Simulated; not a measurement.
# La2Co2AlC, PBE: a self-consistent calculation at fixed positions

Program: an electronic-structure code (development build), plane waves with its own PAW datasets. The cell is a known structure type with other elements put in, then strained and with its atoms displaced. It was generated, and needn't be a real material.

## Input

Lengths are in Å, energies in eV and positions fractional. Keys for the starting density, mixing and convergence are left out.

```yaml
crystal:
  lattice:
    - [-2.074122, 3.068324, 4.414398]
    - [4.147589, 0.000447, -0.000617]
    - [2.074785, 3.089165, -4.428578]
  atoms:
    - { symbol: La, position: [0.201199, 0.687345, 0.791902] }
    - { symbol: La, position: [0.821368, 0.32196, 0.184401] }
    - { symbol: Co, position: [0.281563, 0.007627, 0.29482] }
    - { symbol: Co, position: [0.670718, 0.018826, 0.694938] }
    - { symbol: Al, position: [0.488198, 0.476951, 0.486359] }
    - { symbol: C, position: [0.006144, 0.981503, 0.01585] }
kpoints:
  mp_grid: { grid: [4, 5, 4], shift: [0.5, 0.5, 0.0] }
magnetization:
  spin_polarized: false
scf:
  occupations: { method: fermi_dirac }
  lower_state_search: "off"
hamiltonian:
  pseudopotentials: { kind: paw }
  xc: pbe
basis:
  ecutwfc: 420
```

## Result

- Free energy: -23542.3083 eV per cell, -3923.7180 eV per atom (its zero depends on the PAW datasets)
- Energy extrapolated to zero smearing: -23542.2310 eV per cell
- Valence electrons: 63
- k-points at the start of the run: 40
- Spin: not polarised

Electrons near each atom are the smooth valence density's integral over a sphere (radii in Å: La 1.40, Co 1.39, Al 1.40, C 1.06). The spheres may overlap, only waves up to 11 Å⁻¹ are summed, and the values aren't ionic charges.

| Atom | Electrons |
|---|---|
| La 1 | 8.28 |
| La 2 | 8.32 |
| Co 3 | 17.42 |
| Co 4 | 16.97 |
| Al 5 | 2.47 |
| C 6 | 3.89 |

Long-wave Fourier components of the smooth valence density, as its integral over the cell times exp(-iG·r), in electrons:

| h k l | d, Å | Re | Im |
|---|---|---|---|
| 0 0 1 | 5.064 | -2.90 | -0.41 |
| 1 0 0 | 5.042 | -3.22 | -2.20 |
| 1 0 -1 | 4.421 | 24.1 | 5.15 |
| 1 -1 -1 | 3.755 | 25.9 | 6.01 |
| 0 1 0 | 3.755 | 25.1 | -2.05 |
| 0 1 1 | 3.440 | -13.8 | 0.19 |
| 1 -1 0 | 3.440 | -16.3 | -2.45 |
| 1 0 1 | 3.079 | -8.40 | -3.91 |
| 1 -1 -2 | 2.719 | 2.02 | -1.98 |
| 0 1 -1 | 2.718 | -0.94 | 0.93 |
| 2 -1 -1 | 2.712 | -1.57 | -4.53 |
| 1 1 0 | 2.711 | -0.34 | -0.68 |
| 1 0 -2 | 2.663 | -10.2 | 0.97 |
| 2 0 -1 | 2.654 | -12.2 | -1.10 |

This state isn't known to be the ground state.
